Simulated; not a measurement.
# I8H8Ba8, r2SCAN: a self-consistent calculation at fixed positions

Program: an electronic-structure code (development build), plane waves with its own PAW datasets. The cell is a crystal's, with a point defect. It was generated, and needn't be a real material. It carries a charge of +1 e.

## Input

Lengths are in Å, energies in eV and positions fractional. Keys for the starting density, mixing and convergence are left out.

```yaml
crystal:
  lattice:
    - [4.908491, 0.040102, -7.984357]
    - [-0.027646, 9.475806, -0.065612]
    - [4.672713, -0.067748, 7.840918]
  atoms:
    - { symbol: I, position: [0.287762, 0.124557, 0.951064] }
    - { symbol: I, position: [0.303293, 0.633106, 0.959837] }
    - { symbol: I, position: [0.792572, 0.128998, 0.44531] }
    - { symbol: I, position: [0.791835, 0.629712, 0.453664] }
    - { symbol: H, position: [0.207623, 0.375154, 0.558032] }
    - { symbol: I, position: [0.20851, 0.874701, 0.545665] }
    - { symbol: I, position: [0.70974, 0.368078, 0.048443] }
    - { symbol: I, position: [0.704078, 0.871618, 0.043656] }
    - { symbol: Ba, position: [0.039869, 0.123337, 0.220741] }
    - { symbol: Ba, position: [0.034152, 0.613253, 0.211789] }
    - { symbol: Ba, position: [0.544188, 0.131067, 0.723513] }
    - { symbol: Ba, position: [0.53376, 0.633683, 0.720757] }
    - { symbol: Ba, position: [0.470328, 0.377555, 0.298166] }
    - { symbol: Ba, position: [0.453171, 0.878965, 0.283883] }
    - { symbol: Ba, position: [0.969883, 0.381074, 0.798918] }
    - { symbol: Ba, position: [0.959577, 0.868438, 0.77946] }
    - { symbol: H, position: [0.373643, 0.132089, 0.371767] }
    - { symbol: H, position: [0.381613, 0.62691, 0.381986] }
    - { symbol: H, position: [0.862492, 0.120748, 0.874125] }
    - { symbol: I, position: [0.862337, 0.624647, 0.862663] }
    - { symbol: H, position: [0.124801, 0.376662, 0.119036] }
    - { symbol: H, position: [0.124464, 0.8771, 0.12499] }
    - { symbol: H, position: [0.631017, 0.375466, 0.631964] }
    - { symbol: H, position: [0.629296, 0.874886, 0.629149] }
kpoints:
  mp_grid: { grid: [2, 2, 3], shift: [0.0, 0.5, 0.5] }
magnetization:
  spin_polarized: false
scf:
  occupations: { method: fermi_dirac, width: 0.1273 }
  lower_state_search: "off"
hamiltonian:
  pseudopotentials: { kind: paw }
  xc: r2scan
total_charge: 1
basis:
  ecutwfc: 500
```

## Result

- Free energy: -108100.5113 eV per cell, -4504.1880 eV per atom (its zero depends on the PAW datasets)
- Energy extrapolated to zero smearing: -108100.3481 eV per cell
- Valence electrons: 223
- k-points at the start of the run: 6
- Spin: not polarised

Electrons near each atom are the smooth valence density's integral over a sphere (radii in Å: I 1.40, H 0.66, Ba 1.40). The spheres may overlap, only waves up to 11 Å⁻¹ are summed, and the values aren't ionic charges.

| Atom | Electrons |
|---|---|
| I 1 | 15.12 |
| I 2 | 15.13 |
| I 3 | 15.12 |
| I 4 | 15.14 |
| H 5 | 0.51 |
| I 6 | 15.12 |
| I 7 | 15.14 |
| I 8 | 15.13 |
| Ba 9 | 7.28 |
| Ba 10 | 7.38 |
| Ba 11 | 7.29 |
| Ba 12 | 7.42 |
| Ba 13 | 7.29 |
| Ba 14 | 7.30 |
| Ba 15 | 7.44 |
| Ba 16 | 7.42 |
| H 17 | 0.63 |
| H 18 | 0.62 |
| H 19 | 0.62 |
| I 20 | 15.65 |
| H 21 | 0.63 |
| H 22 | 0.62 |
| H 23 | 0.62 |
| H 24 | 0.62 |

Long-wave Fourier components of the smooth valence density, as the integral over the cell of the density times exp(-iG·r), in electrons:

| h k l | d, Å | Re | Im |
|---|---|---|---|
| 0 1 0 | 9.475 | 0.25 | 21.8 |
| 1 0 0 | 8.304 | 4.87 | 25.7 |
| 0 0 1 | 8.087 | 24.4 | 6.21 |
| 1 0 -1 | 7.909 | -7.53 | -11.1 |
| 1 1 0 | 6.251 | -1.34 | -10.4 |
| 1 -1 0 | 6.239 | -6.80 | -25.1 |
| 0 1 -1 | 6.189 | -3.80 | 1.61 |
| 0 1 1 | 6.114 | -26.9 | -7.24 |
| 1 1 -1 | 6.114 | -22.9 | 12.4 |
| 1 -1 -1 | 6.031 | -8.65 | 3.83 |
| 1 0 1 | 4.789 | -0.63 | -0.17 |
| 0 2 0 | 4.737 | -4.20 | -25.0 |
| 2 0 -1 | 4.679 | -0.56 | -0.22 |
| 1 0 -2 | 4.562 | -0.20 | -1.51 |

This state isn't known to be the ground state.
